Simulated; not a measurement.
# CeSn2Ni2, r2SCAN with spin-orbit coupling: a self-consistent calculation at fixed positions

Program: an electronic-structure code (development build), plane waves with its own PAW datasets. The cell is strained, with displaced atoms. It was generated, and needn't be a real material.

## Input

Lengths are in Å, energies in eV and positions fractional. Keys for the starting density, mixing and convergence are left out.

```yaml
crystal:
  lattice:
    - [0.002083, 4.290936, 0.033145]
    - [4.328896, 0.002083, 0.016376]
    - [2.146773, 2.108627, -4.898764]
  atoms:
    - { symbol: Ce, position: [0.0115, 0.043568, 0.986845], spin: 1, spin_axis: [0.37341, 0.36677, -0.85208] }
    - { symbol: Sn, position: [0.364623, 0.311546, 0.303099] }
    - { symbol: Sn, position: [0.64012, 0.64528, 0.761732] }
    - { symbol: Ni, position: [0.762353, 0.272131, 0.498101], spin: 2, spin_axis: [0.37341, 0.36677, -0.85208] }
    - { symbol: Ni, position: [0.243341, 0.762814, 0.453052], spin: 2, spin_axis: [0.37341, 0.36677, -0.85208] }
kpoints:
  mp_grid: { grid: [5, 5, 4], shift: [0.5, 0.5, 0.5] }
magnetization:
  noncollinear: true
  spin_orbit: true
scf:
  occupations: { method: fermi_dirac }
hamiltonian:
  pseudopotentials: { kind: paw_fr }
  xc: r2scan
basis:
  ecutwfc: 500
```

## Result

- Free energy: -30320.7309 eV per cell, -6064.1462 eV per atom (its zero depends on the PAW datasets)
- Energy extrapolated to zero smearing: -30320.6571 eV per cell
- Valence electrons: 76
- k-points at the start of the run: 100
- Spin: spinor wavefunctions
- Total spin moment of the cell: about (0.3, 0.3, -0.7) μB

Electrons near each atom are the smooth valence density's integral over a sphere (radii in Å: Ce 1.40, Sn 1.40, Ni 1.38). The spheres may overlap, only waves up to 11 Å⁻¹ are summed, and the values aren't ionic charges. The spin moments are the program's own, under a smooth weight round each atom that overlaps its neighbours', so an atom can show some of a neighbour's spin and they needn't add up to the total.

| Atom | Electrons | Spin moment (x, y, z), μB |
|---|---|---|
| Ce 1 | 9.35 | 0.27, 0.27, -0.62 |
| Sn 2 | 12.89 | 0.00, 0.00, 0.00 |
| Sn 3 | 12.61 | 0.00, 0.00, 0.00 |
| Ni 4 | 17.99 | -0.01, -0.01, 0.01 |
| Ni 5 | 18.07 | 0.00, 0.00, 0.01 |

Long-wave Fourier components of the smooth valence density, as the integral over the cell of the density times exp(-iG·r), in electrons:

| h k l | d, Å | Re | Im |
|---|---|---|---|
| 0 0 1 | 4.923 | -26.3 | -3.64 |
| 0 1 0 | 3.974 | -4.37 | -3.08 |
| 1 0 0 | 3.956 | -4.53 | -0.31 |
| 0 1 1 | 3.952 | -4.15 | 0.02 |
| 1 0 1 | 3.911 | -12.5 | 2.13 |
| 1 1 1 | 3.049 | -6.28 | -3.26 |
| 1 -1 0 | 3.046 | -6.87 | -4.07 |
| 1 0 -1 | 2.626 | 17.4 | 1.38 |
| 0 1 -1 | 2.625 | 13.1 | 3.97 |
| 1 1 0 | 2.611 | 23.5 | -4.96 |
| 0 1 2 | 2.606 | 5.45 | -4.60 |
| 1 -1 -1 | 2.597 | 29.2 | -1.09 |
| 1 0 2 | 2.588 | 22.1 | -2.05 |
| 1 -1 1 | 2.584 | 23.2 | 8.52 |

This state isn't known to be the ground state. An open f shell has many self-consistent states, and a run often ends in a higher one.
